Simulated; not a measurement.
# ClLuO3Bi2, PBE: a self-consistent calculation at fixed positions

Program: an electronic-structure code (development build), plane waves with its own PAW datasets. The cell is a crystal's, with a point defect. It was generated, and needn't be a real material.

## Input

Lengths are in Å, energies in eV and positions fractional. Keys for the starting density, mixing and convergence are left out.

```yaml
crystal:
  lattice:
    - [3.854987, -0.099339, 0.023329]
    - [-0.099339, 3.870715, -0.012185]
    - [0.05404, -0.028225, 8.865495]
  atoms:
    - { symbol: Cl, position: [0.975892, 0.989568, 0.501299] }
    - { symbol: Lu, position: [0.037604, 0.994899, 0.001374] }
    - { symbol: O, position: [0.966059, 0.501206, 0.853385] }
    - { symbol: O, position: [0.461443, 0.992027, 0.151039] }
    - { symbol: O, position: [0.009936, 0.507549, 0.152323] }
    - { symbol: Bi, position: [0.523221, 0.507359, 0.717922] }
    - { symbol: Bi, position: [0.514119, 0.494204, 0.281369] }
kpoints:
  mp_grid: { grid: [5, 5, 2], shift: [0.0, 0.0, 0.0] }
magnetization:
  spin_polarized: false
scf:
  occupations: { method: fermi_dirac }
  lower_state_search: "off"
hamiltonian:
  pseudopotentials: { kind: paw }
  xc: pbe
total_charge: 1
basis:
  ecutwfc: 420
```

## Result

- Free energy: -42322.0159 eV per cell, -6046.0023 eV per atom (its zero depends on the PAW datasets)
- Energy extrapolated to zero smearing: -42321.9910 eV per cell
- Valence electrons: 79
- k-points at the start of the run: 26
- Spin: not polarised

Electrons near each atom are the smooth valence density's integral over a sphere (radii in Å: Cl 1.28, Lu 1.40, O 0.95, Bi 1.40). The spheres may overlap, only waves up to 11 Å⁻¹ are summed, and the values aren't ionic charges.

| Atom | Electrons |
|---|---|
| Cl 1 | 6.10 |
| Lu 2 | 22.86 |
| O 3 | 5.65 |
| O 4 | 5.67 |
| O 5 | 5.67 |
| Bi 6 | 12.58 |
| Bi 7 | 12.63 |

Long-wave Fourier components of the smooth valence density, as its integral over the cell times exp(-iG·r), in electrons:

| h k l | d, Å | Re | Im |
|---|---|---|---|
| 0 0 1 | 8.865 | 21.9 | -5.11 |
| 0 0 2 | 4.432 | 0.98 | -5.59 |
| 0 1 0 | 3.867 | -0.45 | 1.56 |
| 1 0 0 | 3.851 | 9.36 | -2.05 |
| 0 1 -1 | 3.552 | 15.4 | 4.54 |
| 1 0 1 | 3.548 | 18.0 | -2.07 |
| 0 1 1 | 3.537 | 14.7 | -3.34 |
| 1 0 -1 | 3.517 | 23.1 | -9.21 |
| 0 0 3 | 2.955 | 9.62 | -1.32 |
| 1 0 2 | 2.924 | 30.4 | -1.09 |
| 0 1 -2 | 2.922 | 34.9 | 5.24 |
| 0 1 2 | 2.905 | 35.9 | -4.14 |
| 1 0 -2 | 2.890 | 34.3 | -8.54 |
| 1 -1 0 | 2.801 | 20.7 | -7.44 |

This state isn't known to be the ground state.
